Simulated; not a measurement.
# Zn5Ni2Mn9N3, a composed functional: a self-consistent calculation at fixed positions

Program: an electronic-structure code (development build), plane waves with its own PAW datasets. The cell is a stack of two films. It was generated, and needn't be a real material.

## Input

Lengths are in Å, energies in eV and positions fractional. Keys for the starting density, mixing and convergence are left out.

```yaml
crystal:
  lattice:
    - [3.882635, -0.037863, -0.014197]
    - [0.037863, -3.911028, 0.018894]
    - [-0.056967, -0.075815, 15.460867]
  atoms:
    - { symbol: Zn, position: [0.500394, 0.410824, 0.154651] }
    - { symbol: Zn, position: [0.995422, 0.905628, 0.155956] }
    - { symbol: Ni, position: [0.484462, 0.91055, 0.048953] }
    - { symbol: Ni, position: [0.013517, 0.416813, 0.051429] }
    - { symbol: Mn, position: [0.445491, 0.946848, 0.291935] }
    - { symbol: Mn, position: [0.461326, 0.962937, 0.538135] }
    - { symbol: Mn, position: [0.434972, 0.963097, 0.793768] }
    - { symbol: Mn, position: [0.936244, 0.964335, 0.417821] }
    - { symbol: Mn, position: [0.931067, 0.971576, 0.663624] }
    - { symbol: Mn, position: [0.943472, 0.975953, 0.914717] }
    - { symbol: Mn, position: [0.956097, 0.449893, 0.290966] }
    - { symbol: Mn, position: [0.952089, 0.458623, 0.536018] }
    - { symbol: Mn, position: [0.940464, 0.457596, 0.793998] }
    - { symbol: Zn, position: [0.43265, 0.447751, 0.417363] }
    - { symbol: Zn, position: [0.46127, 0.472914, 0.665029] }
    - { symbol: Zn, position: [0.461038, 0.462354, 0.919115] }
    - { symbol: "N", position: [0.938313, 0.949933, 0.293368] }
    - { symbol: "N", position: [0.938139, 0.956319, 0.542825] }
    - { symbol: "N", position: [0.923687, 0.938727, 0.791131] }
kpoints:
  mp_grid: { grid: [5, 5, 2], shift: [0.5, 0.0, 0.5] }
magnetization:
  spin_polarized: false
scf:
  occupations: { method: fermi_dirac }
  lower_state_search: "off"
hamiltonian:
  pseudopotentials: { kind: paw }
  xc: { exchange: { pbe: 0.13, rpbe: 0.87 }, correlation: lda }
basis:
  ecutwfc: 420
```

## Result

- Free energy: -65072.1178 eV per cell, -3424.8483 eV per atom (its zero depends on the PAW datasets)
- Energy extrapolated to zero smearing: -65071.6144 eV per cell
- Valence electrons: 246
- k-points at the start of the run: 25
- Spin: not polarised

Electrons near each atom are the smooth valence density's integral over a sphere (radii in Å: Zn 1.40, Ni 1.38, Mn 1.40, N 1.02). The spheres may overlap, only waves up to 11 Å⁻¹ are summed, and the values aren't ionic charges.

| Atom | Electrons |
|---|---|
| Zn 1 | 11.44 |
| Zn 2 | 11.51 |
| Ni 3 | 17.54 |
| Ni 4 | 17.55 |
| Mn 5 | 14.93 |
| Mn 6 | 15.06 |
| Mn 7 | 14.96 |
| Mn 8 | 15.06 |
| Mn 9 | 15.00 |
| Mn 10 | 14.60 |
| Mn 11 | 14.88 |
| Mn 12 | 14.97 |
| Mn 13 | 14.96 |
| Zn 14 | 11.48 |
| Zn 15 | 11.39 |
| Zn 16 | 11.34 |
| N 17 | 5.16 |
| N 18 | 5.27 |
| N 19 | 5.22 |

Long-wave Fourier components of the smooth valence density, as its integral over the cell times exp(-iG·r), in electrons:

| h k l | d, Å | Re | Im |
|---|---|---|---|
| 0 0 1 | 15.460 | 0.24 | 0.38 |
| 0 0 2 | 7.730 | 5.69 | -1.24 |
| 0 0 3 | 5.153 | -2.01 | -9.07 |
| 0 1 0 | 3.910 | 18.0 | 3.58 |
| 1 0 0 | 3.882 | 16.5 | 7.06 |
| 0 0 4 | 3.865 | 5.06 | -31.5 |
| 0 1 1 | 3.800 | -5.69 | 3.32 |
| 0 1 -1 | 3.782 | -5.47 | -4.32 |
| 1 0 -1 | 3.772 | -0.04 | -6.44 |
| 1 0 1 | 3.759 | -9.41 | -3.21 |
| 0 1 2 | 3.503 | -1.23 | 2.75 |
| 1 0 -2 | 3.480 | -1.36 | -6.28 |
| 0 1 -2 | 3.475 | -2.55 | -6.32 |
| 1 0 2 | 3.459 | -3.78 | 1.74 |

This state isn't known to be the ground state.
